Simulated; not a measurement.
# Ni10Yb2, PBE +U: a self-consistent calculation at fixed positions

Program: an electronic-structure code (development build), plane waves with its own PAW datasets. The cell matches entry 1537958 of the Crystallography Open Database, at 0.993 times its volume per atom.

## Input

Lengths are in Å, energies in eV and positions fractional. Keys for the starting density, mixing and convergence are left out.

```yaml
crystal:
  lattice:
    - [2.41772276, 4.18762351, 0.0]
    - [-2.41772276, 4.18762351, 3.95255521]
    - [4.83544551, 0.0, 3.95255521]
  atoms:
    - { symbol: Ni, position: [0.0, 0.0, 0.5], spin: 2.0 }
    - { symbol: Ni, position: [0.5, 0.5, 0.0], spin: 2.0 }
    - { symbol: Ni, position: [0.25, 0.25, 0.25], spin: 2.0 }
    - { symbol: Ni, position: [0.75, 0.75, 0.75], spin: 2.0 }
    - { symbol: Ni, position: [0.0, 0.5, 0.0], spin: 2.0 }
    - { symbol: Ni, position: [0.5, 0.0, 0.5], spin: 2.0 }
    - { symbol: Yb, position: [0.0, 0.0, 0.0], spin: 1.0 }
    - { symbol: Yb, position: [0.5, 0.5, 0.5], spin: 1.0 }
    - { symbol: Ni, position: [0.0, 0.6667, 0.3333], spin: 2.0 }
    - { symbol: Ni, position: [0.5, 0.1667, 0.8333], spin: 2.0 }
    - { symbol: Ni, position: [0.49995, 0.83335, 0.16665], spin: 2.0 }
    - { symbol: Ni, position: [0.99995, 0.33335, 0.66665], spin: 2.0 }
kpoints:
  mp_grid: { grid: [5, 3, 3], shift: [0.5, 0.0, 0.0] }
magnetization:
  spin_polarized: true
scf:
  occupations: { method: fermi_dirac }
hamiltonian:
  pseudopotentials: { kind: paw }
  xc: pbe
  hubbard:
    projectors: all-electron-ortho-atomic
    sites:
      - { species: Ni, l: d, u: 4.66, j: 0.46 }
      - { species: Yb, l: f, u: 5.72, j: 0.81 }
basis:
  ecutwfc: 420
```

## Result

- Free energy: -85969.2699 eV per cell, -7164.1058 eV per atom (its zero depends on the PAW datasets)
- Energy extrapolated to zero smearing: -85969.1731 eV per cell
- Valence electrons: 228
- k-points at the start of the run: 23
- Spin: collinear

Electrons near each atom are the smooth valence density's integral over a sphere (radii in Å: Ni 1.38, Yb 1.40). The spheres may overlap, only waves up to 11 Å⁻¹ are summed, and the values aren't ionic charges. The spin moments are the program's own, from other spheres that don't overlap.

| Atom | Electrons | Spin moment, μB |
|---|---|---|
| Ni 1 | 17.96 | 0.61 |
| Ni 2 | 17.96 | 0.61 |
| Ni 3 | 17.89 | 0.85 |
| Ni 4 | 17.89 | 0.85 |
| Ni 5 | 17.96 | 0.62 |
| Ni 6 | 17.96 | 0.62 |
| Yb 7 | 22.19 | 0.01 |
| Yb 8 | 22.19 | 0.01 |
| Ni 9 | 17.91 | 0.67 |
| Ni 10 | 17.91 | 0.67 |
| Ni 11 | 17.97 | 0.35 |
| Ni 12 | 17.97 | 0.35 |

Long-wave Fourier components of the smooth valence density, as its integral over the cell times exp(-iG·r), in electrons:

| h k l | d, Å | Re | Im |
|---|---|---|---|
| 1 1 0 | 4.188 | -23.2 | -0.07 |
| 1 0 1 | 4.188 | -23.2 | 0.06 |
| 0 1 -1 | 4.188 | -23.4 | 0.08 |
| 0 1 1 | 3.953 | 7.70 | 0.00 |
| 1 0 -1 | 2.874 | 32.1 | -0.08 |
| 1 2 1 | 2.874 | 32.1 | -0.08 |
| 1 1 2 | 2.874 | 32.1 | 0.08 |
| 1 -1 0 | 2.874 | 32.1 | 0.08 |
| 0 0 2 | 2.874 | 32.3 | -0.06 |
| 0 2 0 | 2.874 | 32.3 | 0.06 |
| 2 1 1 | 2.418 | 52.4 | 0.02 |
| 1 2 -1 | 2.418 | 52.6 | -0.02 |
| 1 -1 2 | 2.418 | 52.6 | 0.04 |
| 2 2 0 | 2.094 | 68.7 | 0.09 |

A later search on this cell and these settings reached a lower state, so the state above isn't the ground state.
